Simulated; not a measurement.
# F2, r2SCAN: a self-consistent calculation at fixed positions

Program: an electronic-structure code (development build), plane waves with its own PAW datasets. The cell is a known structure type with other elements put in, then strained and with its atoms displaced. It was generated, and needn't be a real material.

## Input

Lengths are in Å, energies in eV and positions fractional. Keys for the starting density, mixing and convergence are left out.

```yaml
crystal:
  lattice:
    - [2.187152, -0.001123, 0.04036]
    - [-1.094548, 1.939479, 0.002044]
    - [0.065133, 0.041413, 3.546085]
  atoms:
    - { symbol: F, position: [0.228851, 0.690125, 0.258049] }
    - { symbol: F, position: [0.675401, 0.36551, 0.759294] }
kpoints:
  mp_grid: { grid: [9, 9, 5], shift: [0.0, 0.0, 0.0] }
magnetization:
  spin_polarized: false
scf:
  occupations: { method: fermi_dirac }
  lower_state_search: "off"
hamiltonian:
  pseudopotentials: { kind: paw }
  xc: r2scan
basis:
  ecutwfc: 500
```

## Result

- Free energy: -1611.0583 eV per cell, -805.5291 eV per atom (its zero depends on the PAW datasets)
- Energy extrapolated to zero smearing: -1610.9970 eV per cell
- Valence electrons: 14
- k-points at the start of the run: 203
- Spin: not polarised

Electrons near each atom are the smooth valence density's integral over a sphere (radii in Å: F 0.96). The spheres may overlap, only waves up to 11 Å⁻¹ are summed, and the values aren't ionic charges.

| Atom | Electrons |
|---|---|
| F 1 | 6.37 |
| F 2 | 6.37 |

Long-wave Fourier components of the smooth valence density, as its integral over the cell times exp(-iG·r), in electrons:

| h k l | d, Å | Re | Im |
|---|---|---|---|
| 0 0 1 | 3.544 | 0.04 | 0.00 |
| 0 1 0 | 1.938 | -3.83 | 0.68 |
| 1 -1 0 | 1.906 | -4.88 | -2.51 |
| 1 0 0 | 1.903 | -1.16 | -0.36 |
| 0 0 2 | 1.772 | -6.72 | 0.74 |
| 0 1 1 | 1.718 | 5.28 | -1.23 |
| 1 0 1 | 1.708 | -6.09 | -1.53 |
| 1 -1 1 | 1.693 | 3.76 | 1.68 |
| 0 1 -1 | 1.684 | -5.31 | 0.64 |
| 1 -1 -1 | 1.664 | -3.51 | -2.05 |
| 1 0 -1 | 1.647 | 5.65 | 2.10 |
| 1 0 2 | 1.326 | 0.65 | 0.13 |
| 0 1 2 | 1.323 | 2.09 | -0.61 |
| 1 -1 2 | 1.311 | 2.87 | 1.10 |

This state isn't known to be the ground state.
